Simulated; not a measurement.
# ZrRu3B2PtIr, a composed functional: a self-consistent calculation at fixed positions

Program: an electronic-structure code (development build), plane waves with its own PAW datasets. The cell is a stack of two films. It was generated, and needn't be a real material.

## Input

Lengths are in Å, energies in eV and positions fractional. Keys for the starting density, mixing and convergence are left out.

```yaml
crystal:
  lattice:
    - [2.976568, -0.018145, 0.018384]
    - [-0.029412, 4.805768, 0.071569]
    - [0.046091, 0.110693, 7.539155]
  atoms:
    - { symbol: Zr, position: [0.638186, 0.542168, 0.518168] }
    - { symbol: Ru, position: [0.092861, 0.029255, 0.527116] }
    - { symbol: Ru, position: [0.082693, 0.304367, 0.209768] }
    - { symbol: Ru, position: [0.103154, 0.822259, 0.206653] }
    - { symbol: B, position: [0.60239, 0.040398, 0.305928] }
    - { symbol: B, position: [0.607989, 0.553737, 0.092023] }
    - { symbol: Pt, position: [0.112207, 0.727758, 0.808186] }
    - { symbol: Ir, position: [0.601788, 0.253527, 0.792892] }
kpoints:
  mp_grid: { grid: [6, 4, 3], shift: [0.5, 0.0, 0.5] }
magnetization:
  spin_polarized: false
scf:
  occupations: { method: fermi_dirac }
  lower_state_search: "off"
hamiltonian:
  pseudopotentials: { kind: paw }
  xc: { exchange: rpw86, correlation: vwn5 }
basis:
  ecutwfc: 420
```

## Result

- Free energy: -47299.4465 eV per cell, -5912.4308 eV per atom (its zero depends on the PAW datasets)
- Energy extrapolated to zero smearing: -47299.3457 eV per cell
- Valence electrons: 101
- k-points at the start of the run: 36
- Spin: not polarised

Electrons near each atom are the smooth valence density's integral over a sphere (radii in Å: Zr 1.40, Ru 1.40, B 1.15, Pt 1.40, Ir 1.40). The spheres may overlap, only waves up to 11 Å⁻¹ are summed, and the values aren't ionic charges.

| Atom | Electrons |
|---|---|
| Zr 1 | 10.44 |
| Ru 2 | 15.59 |
| Ru 3 | 15.97 |
| Ru 4 | 16.03 |
| B 5 | 3.73 |
| B 6 | 3.07 |
| Pt 7 | 17.10 |
| Ir 8 | 16.00 |

Long-wave Fourier components of the smooth valence density, as its integral over the cell times exp(-iG·r), in electrons:

| h k l | d, Å | Re | Im |
|---|---|---|---|
| 0 0 1 | 7.536 | -5.98 | 1.78 |
| 0 1 0 | 4.804 | 3.34 | 0.38 |
| 0 1 1 | 4.106 | -7.52 | -0.58 |
| 0 1 -1 | 3.998 | -5.58 | 5.16 |
| 0 0 2 | 3.768 | -22.5 | -2.80 |
| 0 1 2 | 3.009 | 0.84 | -0.13 |
| 1 0 0 | 2.976 | 18.3 | -10.7 |
| 0 1 -2 | 2.923 | 4.03 | 2.78 |
| 1 0 1 | 2.780 | -6.99 | -14.4 |
| 1 0 -1 | 2.756 | 7.41 | 9.74 |
| 1 -1 0 | 2.544 | -0.33 | -18.6 |
| 1 1 0 | 2.516 | 18.6 | 2.53 |
| 0 0 3 | 2.512 | -35.9 | 6.66 |
| 1 -1 -1 | 2.414 | -25.5 | 9.44 |

This state isn't known to be the ground state.
